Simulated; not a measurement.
# Se6Ti2, PBE: a self-consistent calculation at fixed positions

Program: an electronic-structure code (development build), plane waves with its own PAW datasets. The cell is a known structure type with other elements put in, then strained and with its atoms displaced. It was generated, and needn't be a real material.

## Input

Lengths are in Å, energies in eV and positions fractional. Keys for the starting density, mixing and convergence are left out.

```yaml
crystal:
  lattice:
    - [5.402177, 0.04635, -0.043778]
    - [0.0323, 3.663755, 0.009829]
    - [-1.307501, 0.01386, 9.326895]
  atoms:
    - { symbol: Se, position: [0.865708, 0.805153, 0.167301] }
    - { symbol: Se, position: [0.123375, 0.228963, 0.851222] }
    - { symbol: Se, position: [0.449142, 0.715907, 0.185656] }
    - { symbol: Se, position: [0.49518, 0.297496, 0.800232] }
    - { symbol: Ti, position: [0.718583, 0.235633, 0.328816] }
    - { symbol: Ti, position: [0.306857, 0.693977, 0.646059] }
    - { symbol: Se, position: [0.779683, 0.74013, 0.543342] }
    - { symbol: Se, position: [0.289048, 0.26198, 0.453848] }
kpoints:
  mp_grid: { grid: [4, 5, 2], shift: [0.5, 0.0, 0.0] }
magnetization:
  spin_polarized: false
scf:
  occupations: { method: fermi_dirac }
  lower_state_search: "off"
hamiltonian:
  pseudopotentials: { kind: paw }
  xc: pbe
basis:
  ecutwfc: 420
```

## Result

- Free energy: -37818.5538 eV per cell, -4727.3192 eV per atom (its zero depends on the PAW datasets)
- Energy extrapolated to zero smearing: -37818.5415 eV per cell
- Valence electrons: 120
- k-points at the start of the run: 20
- Spin: not polarised

Electrons near each atom are the smooth valence density's integral over a sphere (radii in Å: Se 1.40, Ti 1.40). The spheres may overlap, only waves up to 11 Å⁻¹ are summed, and the values aren't ionic charges.

| Atom | Electrons |
|---|---|
| Se 1 | 15.12 |
| Se 2 | 15.13 |
| Se 3 | 15.08 |
| Se 4 | 15.45 |
| Ti 5 | 10.92 |
| Ti 6 | 11.10 |
| Se 7 | 14.99 |
| Se 8 | 15.09 |

Long-wave Fourier components of the smooth valence density, as its integral over the cell times exp(-iG·r), in electrons:

| h k l | d, Å | Re | Im |
|---|---|---|---|
| 0 0 1 | 9.316 | -14.2 | -1.69 |
| 1 0 0 | 5.343 | -14.1 | -3.51 |
| 1 0 -1 | 4.960 | -16.4 | -1.26 |
| 0 0 2 | 4.658 | -15.6 | -1.30 |
| 1 0 1 | 4.366 | 24.5 | -2.01 |
| 1 0 -2 | 3.798 | 0.54 | -2.52 |
| 0 1 0 | 3.663 | -4.27 | -0.81 |
| 0 1 1 | 3.416 | 24.3 | -7.25 |
| 0 1 -1 | 3.403 | -16.8 | 4.76 |
| 1 0 2 | 3.280 | 22.8 | -0.14 |
| 0 0 3 | 3.105 | -41.3 | 4.24 |
| 1 1 0 | 3.047 | -10.4 | 8.98 |
| 1 -1 0 | 2.996 | 29.7 | 2.64 |
| 1 1 -1 | 2.966 | 9.99 | -3.05 |

This state isn't known to be the ground state.
